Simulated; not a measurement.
# Zn8Na8Sb8, a composed functional: a self-consistent calculation at fixed positions

Program: an electronic-structure code (development build), plane waves with its own PAW datasets. The cell is a crystal's, with a point defect. It was generated, and needn't be a real material.

## Input

Lengths are in Å, energies in eV and positions fractional. Keys for the starting density, mixing and convergence are left out.

```yaml
crystal:
  lattice:
    - [8.869759, 4.457204, -0.084675]
    - [-0.015494, 8.945396, -0.171728]
    - [0.001003, -0.144847, 7.383505]
  atoms:
    - { symbol: Zn, position: [0.382321, 0.432186, 0.515792] }
    - { symbol: Zn, position: [0.390078, 0.921958, 0.484691] }
    - { symbol: Zn, position: [0.884163, 0.156291, 0.491518] }
    - { symbol: Zn, position: [0.886045, 0.671758, 0.499042] }
    - { symbol: Zn, position: [0.118785, 0.316905, 0.511924] }
    - { symbol: Zn, position: [0.124357, 0.804314, 0.517925] }
    - { symbol: Zn, position: [0.608386, 0.072395, 0.510276] }
    - { symbol: Zn, position: [0.62015, 0.563007, 0.57066] }
    - { symbol: Na, position: [0.112673, 0.062249, 0.158978] }
    - { symbol: Na, position: [0.117565, 0.58148, 0.127097] }
    - { symbol: Na, position: [0.60447, 0.335882, 0.182365] }
    - { symbol: Na, position: [0.630568, 0.803167, 0.17312] }
    - { symbol: Na, position: [0.37863, 0.199536, 0.864424] }
    - { symbol: Sb, position: [0.377197, 0.683607, 0.844941] }
    - { symbol: Na, position: [0.868257, 0.449974, 0.854676] }
    - { symbol: Na, position: [0.936706, 0.924009, 0.867988] }
    - { symbol: Sb, position: [0.118182, 0.066884, 0.712812] }
    - { symbol: Sb, position: [0.109998, 0.583516, 0.708571] }
    - { symbol: Na, position: [0.616166, 0.317381, 0.716097] }
    - { symbol: Sb, position: [0.615273, 0.822838, 0.67974] }
    - { symbol: Sb, position: [0.352431, 0.197048, 0.319377] }
    - { symbol: Sb, position: [0.371769, 0.689355, 0.273484] }
    - { symbol: Sb, position: [0.890276, 0.425294, 0.272338] }
    - { symbol: Sb, position: [0.880493, 0.966064, 0.300905] }
kpoints:
  mp_grid: { grid: [2, 3, 3], shift: [0.0, 0.0, 0.5] }
magnetization:
  spin_polarized: false
scf:
  occupations: { method: cold, width: 0.0311 }
  lower_state_search: "off"
hamiltonian:
  pseudopotentials: { kind: paw }
  xc: { exchange: r2scan, correlation: pbe }
basis:
  ecutwfc: 500
```

## Result

- Free energy: -90500.8274 eV per cell, -3770.8678 eV per atom (its zero depends on the PAW datasets)
- Energy extrapolated to zero smearing: -90500.8276 eV per cell
- Valence electrons: 288
- k-points at the start of the run: 10
- Spin: not polarised

Electrons near each atom are the smooth valence density's integral over a sphere (radii in Å: Zn 1.40, Na 1.40, Sb 1.40). The spheres may overlap, only waves up to 11 Å⁻¹ are summed, and the values aren't ionic charges.

| Atom | Electrons |
|---|---|
| Zn 1 | 11.16 |
| Zn 2 | 11.36 |
| Zn 3 | 11.54 |
| Zn 4 | 11.25 |
| Zn 5 | 11.32 |
| Zn 6 | 11.31 |
| Zn 7 | 11.25 |
| Zn 8 | 11.26 |
| Na 9 | 8.25 |
| Na 10 | 8.21 |
| Na 11 | 8.21 |
| Na 12 | 8.19 |
| Na 13 | 8.16 |
| Sb 14 | 12.94 |
| Na 15 | 8.22 |
| Na 16 | 8.29 |
| Sb 17 | 13.22 |
| Sb 18 | 13.32 |
| Na 19 | 8.53 |
| Sb 20 | 13.34 |
| Sb 21 | 13.32 |
| Sb 22 | 13.15 |
| Sb 23 | 13.19 |
| Sb 24 | 13.40 |

Long-wave Fourier components of the smooth valence density, as the integral over the cell of the density times exp(-iG·r), in electrons:

| h k l | d, Å | Re | Im |
|---|---|---|---|
| 1 0 0 | 8.877 | 4.11 | -12.8 |
| 0 1 0 | 7.996 | -1.27 | 10.7 |
| 1 1 0 | 7.974 | 6.36 | -4.55 |
| 0 0 1 | 7.379 | -74.7 | 3.84 |
| 1 0 1 | 5.675 | 8.15 | -5.17 |
| 1 0 -1 | 5.674 | -2.94 | 0.05 |
| 0 1 -1 | 5.519 | 4.05 | 9.10 |
| 1 1 -1 | 5.512 | 7.61 | -4.23 |
| 0 1 1 | 5.331 | -19.3 | -2.28 |
| 1 1 1 | 5.325 | 9.50 | -2.33 |
| 1 -1 0 | 4.943 | 2.70 | 5.67 |
| 2 1 0 | 4.927 | 7.82 | -1.80 |
| 1 2 0 | 4.470 | 7.25 | 7.90 |
| 2 0 0 | 4.439 | 22.3 | 5.60 |

This state isn't known to be the ground state.
